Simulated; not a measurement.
# TaAs2, a composed functional: a self-consistent calculation at fixed positions

Program: an electronic-structure code (development build), plane waves with its own PAW datasets. The cell is a crystal's, with a point defect. It was generated, and needn't be a real material.

## Input

Lengths are in Å, energies in eV and positions fractional. Keys for the starting density, mixing and convergence are left out.

```yaml
crystal:
  lattice:
    - [-2.58811, 5.350926, 2.645095]
    - [2.605484, 0.014895, 2.632678]
    - [2.637249, 2.708468, -0.01687]
  atoms:
    - { symbol: Ta, position: [0.043446, 0.008979, 0.008727] }
    - { symbol: As, position: [0.26446, 0.823706, 0.419132] }
    - { symbol: As, position: [0.730807, 0.225327, 0.499501] }
kpoints:
  mp_grid: { grid: [3, 6, 6], shift: [0.0, 0.0, 0.5] }
magnetization:
  spin_polarized: false
scf:
  occupations: { method: fermi_dirac }
  lower_state_search: "off"
hamiltonian:
  pseudopotentials: { kind: paw }
  xc:
    exchange: { pbe: { weight: 1.0, kappa: 1.056, mu: 0.2239 } }
    correlation: pbe
basis:
  ecutwfc: 420
```

## Result

- Free energy: -19666.0694 eV per cell, -6555.3565 eV per atom (its zero depends on the PAW datasets)
- Energy extrapolated to zero smearing: -19666.0303 eV per cell
- Valence electrons: 43
- k-points at the start of the run: 54
- Spin: not polarised

Electrons near each atom are the smooth valence density's integral over a sphere (radii in Å: Ta 1.40, As 1.40). The spheres may overlap, only waves up to 11 Å⁻¹ are summed, and the values aren't ionic charges.

| Atom | Electrons |
|---|---|
| Ta 1 | 11.11 |
| As 2 | 14.30 |
| As 3 | 13.79 |

Long-wave Fourier components of the smooth valence density, as its integral over the cell times exp(-iG·r), in electrons:

| h k l | d, Å | Re | Im |
|---|---|---|---|
| 1 0 0 | 6.097 | 7.49 | -2.94 |
| 1 0 1 | 3.249 | 3.66 | -3.14 |
| 0 1 0 | 3.182 | 13.2 | -1.28 |
| 0 1 1 | 3.171 | 5.67 | -1.01 |
| 0 0 1 | 3.088 | -12.5 | -5.44 |
| 1 1 1 | 3.062 | -13.8 | -4.87 |
| 2 0 0 | 3.049 | -14.2 | -4.03 |
| 1 -1 0 | 3.039 | -13.1 | -4.80 |
| 2 0 1 | 2.688 | 22.3 | 2.11 |
| 1 1 0 | 2.644 | 21.9 | -4.15 |
| 1 -1 -1 | 2.617 | 23.4 | -2.43 |
| 2 1 1 | 2.442 | 8.29 | -2.42 |
| 1 0 -1 | 2.434 | 10.6 | -2.34 |
| 2 -1 0 | 2.414 | 2.50 | -2.58 |

This state isn't known to be the ground state.
